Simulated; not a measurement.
# O6CoAuSr2, PBE: a self-consistent calculation at fixed positions

Program: an electronic-structure code (development build), plane waves with its own PAW datasets. The cell is a known structure type with other elements put in, then strained and with its atoms displaced. It was generated, and needn't be a real material.

## Input

Lengths are in Å, energies in eV and positions fractional. Keys for the starting density, mixing and convergence are left out.

```yaml
crystal:
  lattice:
    - [-0.01444, 5.683524, 0.01384]
    - [5.704489, -0.01444, 0.00097]
    - [2.844331, 2.824651, -4.050898]
  atoms:
    - { symbol: O, position: [0.234363, 0.294628, 0.00111] }
    - { symbol: O, position: [0.290439, 0.76285, 0.007079] }
    - { symbol: O, position: [0.764837, 0.689388, 0.022348] }
    - { symbol: O, position: [0.719449, 0.213896, 0.990262] }
    - { symbol: Co, position: [0.026358, 0.978024, 0.988162] }
    - { symbol: Au, position: [0.511896, 0.50373, 0.990784] }
    - { symbol: Sr, position: [0.757713, 0.255, 0.485558] }
    - { symbol: Sr, position: [0.245835, 0.746178, 0.490644] }
    - { symbol: O, position: [0.266229, 0.278965, 0.469421] }
    - { symbol: O, position: [0.731547, 0.720411, 0.523338] }
kpoints:
  mp_grid: { grid: [4, 4, 5], shift: [0.5, 0.0, 0.5] }
magnetization:
  spin_polarized: false
scf:
  occupations: { method: cold, width: 0.2178 }
  lower_state_search: "off"
hamiltonian:
  pseudopotentials: { kind: paw }
  xc: pbe
basis:
  ecutwfc: 420
```

## Result

- Free energy: -28765.0691 eV per cell, -2876.5069 eV per atom (its zero depends on the PAW datasets)
- Energy extrapolated to zero smearing: -28765.0831 eV per cell
- Valence electrons: 92
- k-points at the start of the run: 40
- Spin: not polarised

Electrons near each atom are the smooth valence density's integral over a sphere (radii in Å: O 0.95, Co 1.39, Au 1.40, Sr 1.40). The spheres may overlap, only waves up to 11 Å⁻¹ are summed, and the values aren't ionic charges.

| Atom | Electrons |
|---|---|
| O 1 | 5.63 |
| O 2 | 5.67 |
| O 3 | 5.68 |
| O 4 | 5.57 |
| Co 5 | 16.41 |
| Au 6 | 18.88 |
| Sr 7 | 8.01 |
| Sr 8 | 8.00 |
| O 9 | 5.64 |
| O 10 | 5.67 |

Long-wave Fourier components of the smooth valence density, as its integral over the cell times exp(-iG·r), in electrons:

| h k l | d, Å | Re | Im |
|---|---|---|---|
| 0 1 0 | 4.668 | -4.75 | 2.26 |
| 0 1 1 | 4.666 | -0.96 | 2.79 |
| 1 0 0 | 4.666 | -2.56 | -1.19 |
| 1 0 1 | 4.645 | -2.56 | -1.16 |
| 0 0 1 | 4.058 | 25.9 | 0.00 |
| 1 -1 0 | 4.036 | 24.3 | -4.13 |
| 1 1 1 | 4.016 | 25.0 | 0.37 |
| 1 -1 -1 | 2.866 | 21.6 | -5.10 |
| 1 1 0 | 2.860 | 22.9 | -1.75 |
| 1 -1 1 | 2.857 | 22.0 | -2.46 |
| 0 2 1 | 2.852 | 24.2 | 3.66 |
| 1 1 2 | 2.849 | 21.9 | 3.63 |
| 2 0 1 | 2.842 | 23.8 | -2.32 |
| 1 0 -1 | 2.447 | 2.19 | -1.36 |

This state isn't known to be the ground state.
